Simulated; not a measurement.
# P2Sr2Ag2, r2SCAN: a self-consistent calculation at fixed positions

Program: an electronic-structure code (development build), plane waves with its own PAW datasets. The cell is strained, with displaced atoms. It was generated, and needn't be a real material.

## Input

Lengths are in Å, energies in eV and positions fractional. Keys for the starting density, mixing and convergence are left out.

```yaml
crystal:
  lattice:
    - [4.614315, 0.010024, 0.097563]
    - [-2.298476, 3.996036, -0.015754]
    - [0.182115, 0.071189, 8.343972]
  atoms:
    - { symbol: P, position: [0.31042, 0.714147, 0.240539] }
    - { symbol: P, position: [0.600779, 0.326998, 0.760259] }
    - { symbol: Sr, position: [0.031341, 0.92126, 0.036103] }
    - { symbol: Sr, position: [0.918789, 0.907946, 0.50713] }
    - { symbol: Ag, position: [0.287511, 0.597292, 0.752533] }
    - { symbol: Ag, position: [0.648288, 0.305688, 0.267866] }
kpoints:
  mp_grid: { grid: [5, 5, 2], shift: [0.5, 0.5, 0.0] }
magnetization:
  spin_polarized: false
scf:
  occupations: { method: gaussian, width: 0.0264 }
  lower_state_search: "off"
hamiltonian:
  pseudopotentials: { kind: paw }
  xc: r2scan
basis:
  ecutwfc: 500
```

## Result

- Free energy: -23840.2971 eV per cell, -3973.3828 eV per atom (its zero depends on the PAW datasets)
- Energy extrapolated to zero smearing: -23840.2971 eV per cell
- Valence electrons: 68
- k-points at the start of the run: 26
- Spin: not polarised

Electrons near each atom are the smooth valence density's integral over a sphere (radii in Å: P 1.39, Sr 1.40, Ag 1.40). The spheres may overlap, only waves up to 11 Å⁻¹ are summed, and the values aren't ionic charges.

| Atom | Electrons |
|---|---|
| P 1 | 4.56 |
| P 2 | 4.46 |
| Sr 3 | 8.08 |
| Sr 4 | 7.99 |
| Ag 5 | 18.14 |
| Ag 6 | 18.15 |

Long-wave Fourier components of the smooth valence density, as the integral over the cell of the density times exp(-iG·r), in electrons:

| h k l | d, Å | Re | Im |
|---|---|---|---|
| 0 0 1 | 8.337 | -1.36 | -1.41 |
| 0 0 2 | 4.169 | -24.2 | 0.54 |
| 1 0 0 | 4.002 | -4.62 | -1.79 |
| 0 1 0 | 4.001 | -8.91 | 1.13 |
| 1 -1 0 | 3.989 | -5.79 | -4.18 |
| 1 0 1 | 3.674 | 22.1 | -2.47 |
| 1 -1 1 | 3.639 | -22.6 | 1.95 |
| 0 1 1 | 3.631 | -15.7 | -7.15 |
| 0 1 -1 | 3.584 | 16.5 | 9.44 |
| 1 -1 -1 | 3.558 | 21.0 | -5.15 |
| 1 0 -1 | 3.545 | -19.5 | -8.23 |
| 1 0 2 | 2.955 | 17.7 | 0.22 |
| 1 -1 2 | 2.924 | 21.3 | -6.98 |
| 0 1 2 | 2.911 | 26.5 | 5.00 |

This state isn't known to be the ground state.
